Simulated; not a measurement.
# O6Ba2MoCo, PBE: a self-consistent calculation at fixed positions

Program: an electronic-structure code (development build), plane waves with its own PAW datasets. The cell is strained, with displaced atoms. It was generated, and needn't be a real material.

## Input

Lengths are in Å, energies in eV and positions fractional. Keys for the starting density, mixing and convergence are left out.

```yaml
crystal:
  lattice:
    - [0.005624, 4.075124, 4.076568]
    - [4.083105, -0.00209, 4.084282]
    - [4.076073, 4.075805, 0.004942]
  atoms:
    - { symbol: O, position: [0.747917, 0.257453, 0.26241] }
    - { symbol: O, position: [0.248977, 0.757285, 0.263997] }
    - { symbol: O, position: [0.238451, 0.756107, 0.74272] }
    - { symbol: O, position: [0.728365, 0.251738, 0.746401] }
    - { symbol: O, position: [0.254259, 0.274588, 0.748885] }
    - { symbol: O, position: [0.711299, 0.761098, 0.230507] }
    - { symbol: Ba, position: [0.25228, 0.275704, 0.23841] }
    - { symbol: Ba, position: [0.799121, 0.751917, 0.720189] }
    - { symbol: Mo, position: [0.504909, 0.512052, 0.502629] }
    - { symbol: Co, position: [0.034158, 0.997268, 0.974379] }
kpoints:
  mp_grid: { grid: [4, 4, 4], shift: [0.0, 0.5, 0.0] }
magnetization:
  spin_polarized: false
scf:
  occupations: { method: fermi_dirac }
  lower_state_search: "off"
hamiltonian:
  pseudopotentials: { kind: paw }
  xc: pbe
basis:
  ecutwfc: 420
```

## Result

- Free energy: -25391.7578 eV per cell, -2539.1758 eV per atom (its zero depends on the PAW datasets)
- Energy extrapolated to zero smearing: -25391.6719 eV per cell
- Valence electrons: 87
- k-points at the start of the run: 32
- Spin: not polarised

Electrons near each atom are the smooth valence density's integral over a sphere (radii in Å: O 0.95, Ba 1.40, Mo 1.40, Co 1.39). The spheres may overlap, only waves up to 11 Å⁻¹ are summed, and the values aren't ionic charges.

| Atom | Electrons |
|---|---|
| O 1 | 5.63 |
| O 2 | 5.66 |
| O 3 | 5.70 |
| O 4 | 5.68 |
| O 5 | 5.67 |
| O 6 | 5.68 |
| Ba 7 | 7.40 |
| Ba 8 | 7.44 |
| Mo 9 | 13.44 |
| Co 10 | 16.61 |

Long-wave Fourier components of the smooth valence density, as its integral over the cell times exp(-iG·r), in electrons:

| h k l | d, Å | Re | Im |
|---|---|---|---|
| 0 1 0 | 4.714 | 3.05 | 1.15 |
| 1 1 1 | 4.711 | -0.91 | 0.49 |
| 0 0 1 | 4.704 | 2.72 | 2.48 |
| 1 0 0 | 4.702 | 3.89 | -3.30 |
| 1 1 0 | 4.078 | 23.5 | -0.66 |
| 0 1 1 | 4.077 | 23.1 | 0.64 |
| 1 0 1 | 4.077 | 23.1 | 0.76 |
| 1 2 1 | 2.888 | 17.1 | -2.17 |
| 0 1 -1 | 2.884 | 16.8 | -2.28 |
| 1 -1 0 | 2.883 | 16.3 | -2.69 |
| 1 1 2 | 2.882 | 16.7 | 2.12 |
| 2 1 1 | 2.882 | 17.1 | -7.75 |
| 1 0 -1 | 2.879 | 15.7 | -6.39 |
| 1 2 0 | 2.462 | 7.28 | -1.08 |

This state isn't known to be the ground state.
